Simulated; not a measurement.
# VB2Ni4H4, a composed functional: a self-consistent calculation at fixed positions

Program: an electronic-structure code (development build), plane waves with its own PAW datasets. The cell is a stack of two films. It was generated, and needn't be a real material.

## Input

Lengths are in Å, energies in eV and positions fractional. Keys for the starting density, mixing and convergence are left out.

```yaml
crystal:
  lattice:
    - [2.896523, 0.024972, -0.006941]
    - [0.719956, 2.830441, -0.050749]
    - [-0.026931, -0.201382, 11.465826]
  atoms:
    - { symbol: V, position: [0.869089, 0.431465, 0.04571] }
    - { symbol: B, position: [0.368044, 0.933556, 0.135741] }
    - { symbol: B, position: [0.86448, 0.934423, 0.226222] }
    - { symbol: Ni, position: [0.902699, 0.234314, 0.400657] }
    - { symbol: Ni, position: [0.907488, 0.215286, 0.738844] }
    - { symbol: Ni, position: [0.257105, 0.539475, 0.569043] }
    - { symbol: Ni, position: [0.258835, 0.555932, 0.903776] }
    - { symbol: H, position: [0.919108, 0.216562, 0.529583] }
    - { symbol: H, position: [0.917702, 0.22229, 0.868999] }
    - { symbol: H, position: [0.253671, 0.564553, 0.364158] }
    - { symbol: H, position: [0.253682, 0.557089, 0.697283] }
kpoints:
  mp_grid: { grid: [6, 6, 2], shift: [0.0, 0.0, 0.0] }
magnetization:
  spin_polarized: false
scf:
  occupations: { method: fermi_dirac }
  lower_state_search: "off"
hamiltonian:
  pseudopotentials: { kind: paw }
  xc: { exchange: r2scan, correlation: pbe }
basis:
  ecutwfc: 500
```

## Result

- Free energy: -26668.4774 eV per cell, -2424.4070 eV per atom (its zero depends on the PAW datasets)
- Energy extrapolated to zero smearing: -26668.3797 eV per cell
- Valence electrons: 95
- k-points at the start of the run: 40
- Spin: not polarised

Electrons near each atom are the smooth valence density's integral over a sphere (radii in Å: V 1.40, B 1.15, Ni 1.38, H 0.66). The spheres may overlap, only waves up to 11 Å⁻¹ are summed, and the values aren't ionic charges.

| Atom | Electrons |
|---|---|
| V 1 | 12.85 |
| B 2 | 3.23 |
| B 3 | 2.72 |
| Ni 4 | 17.89 |
| Ni 5 | 17.84 |
| Ni 6 | 17.90 |
| Ni 7 | 18.11 |
| H 8 | 0.78 |
| H 9 | 0.78 |
| H 10 | 0.63 |
| H 11 | 0.76 |

Long-wave Fourier components of the smooth valence density, as its integral over the cell times exp(-iG·r), in electrons:

| h k l | d, Å | Re | Im |
|---|---|---|---|
| 0 0 1 | 11.460 | -3.95 | 17.2 |
| 0 0 2 | 5.730 | 12.2 | 7.82 |
| 0 0 3 | 3.820 | 4.00 | -6.70 |
| 0 0 4 | 2.865 | -7.56 | 0.95 |
| 0 1 0 | 2.823 | -27.0 | -21.4 |
| 1 0 0 | 2.801 | 26.8 | -6.53 |
| 0 1 -1 | 2.763 | -6.95 | 19.7 |
| 1 0 1 | 2.724 | 6.59 | 2.94 |
| 0 1 1 | 2.719 | -3.52 | -0.68 |
| 1 0 -1 | 2.718 | -16.6 | -2.99 |
| 0 1 -2 | 2.568 | -28.0 | 6.74 |
| 1 0 2 | 2.521 | -4.93 | -6.12 |
| 1 0 -2 | 2.512 | -2.18 | -18.4 |
| 0 1 2 | 2.498 | -12.4 | 9.28 |

This state isn't known to be the ground state.
